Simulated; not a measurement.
# Sr2Au2Bi2, a composed functional: a self-consistent calculation at fixed positions

Program: an electronic-structure code (development build), plane waves with its own PAW datasets. The cell is strained, with displaced atoms. It was generated, and needn't be a real material.

## Input

Lengths are in Å, energies in eV and positions fractional. Keys for the starting density, mixing and convergence are left out.

```yaml
crystal:
  lattice:
    - [2.444964, 4.10932, 0.092284]
    - [-2.393202, 4.079435, 0.013741]
    - [0.142131, 0.110771, 8.442547]
  atoms:
    - { symbol: Sr, position: [0.333004, 0.35686, 0.25928] }
    - { symbol: Sr, position: [0.66671, 0.675711, 0.744333] }
    - { symbol: Au, position: [0.994298, 0.023772, 0.995723] }
    - { symbol: Au, position: [0.002033, 0.008622, 0.506619] }
    - { symbol: Bi, position: [0.368859, 0.323956, 0.735015] }
    - { symbol: Bi, position: [0.663713, 0.684762, 0.246247] }
kpoints:
  mp_grid: { grid: [4, 4, 2], shift: [0.0, 0.0, 0.5] }
magnetization:
  spin_polarized: false
scf:
  occupations: { method: gaussian, width: 0.015 }
  lower_state_search: "off"
hamiltonian:
  pseudopotentials: { kind: paw }
  xc: { exchange: pbe, correlation: pbe }
basis:
  ecutwfc: 420
```

## Result

- Free energy: -58178.1526 eV per cell, -9696.3588 eV per atom (its zero depends on the PAW datasets)
- Energy extrapolated to zero smearing: -58178.1525 eV per cell
- Valence electrons: 88
- k-points at the start of the run: 16
- Spin: not polarised

Electrons near each atom are the smooth valence density's integral over a sphere (radii in Å: Sr 1.40, Au 1.40, Bi 1.40). The spheres may overlap, only waves up to 11 Å⁻¹ are summed, and the values aren't ionic charges.

| Atom | Electrons |
|---|---|
| Sr 1 | 8.32 |
| Sr 2 | 8.34 |
| Au 3 | 17.68 |
| Au 4 | 17.70 |
| Bi 5 | 13.06 |
| Bi 6 | 13.05 |

Long-wave Fourier components of the smooth valence density, as the integral over the cell of the density times exp(-iG·r), in electrons:

| h k l | d, Å | Re | Im |
|---|---|---|---|
| 0 0 1 | 8.437 | -1.78 | 1.17 |
| 0 0 2 | 4.218 | -4.45 | -2.62 |
| 1 0 0 | 4.185 | 10.5 | 1.63 |
| 0 1 0 | 4.142 | 13.5 | -2.03 |
| 1 1 0 | 4.093 | 13.6 | -0.79 |
| 1 0 1 | 3.813 | 6.21 | 1.03 |
| 0 1 -1 | 3.741 | -7.42 | -1.69 |
| 1 1 1 | 3.720 | -6.25 | 0.31 |
| 0 1 1 | 3.696 | 8.37 | 1.25 |
| 1 0 -1 | 3.689 | -4.59 | 2.26 |
| 1 1 -1 | 3.646 | 6.95 | -3.88 |
| 1 0 2 | 3.035 | 37.7 | -0.05 |
| 0 1 -2 | 2.978 | 34.8 | -3.44 |
| 1 1 2 | 2.976 | 34.8 | -2.96 |

This state isn't known to be the ground state.
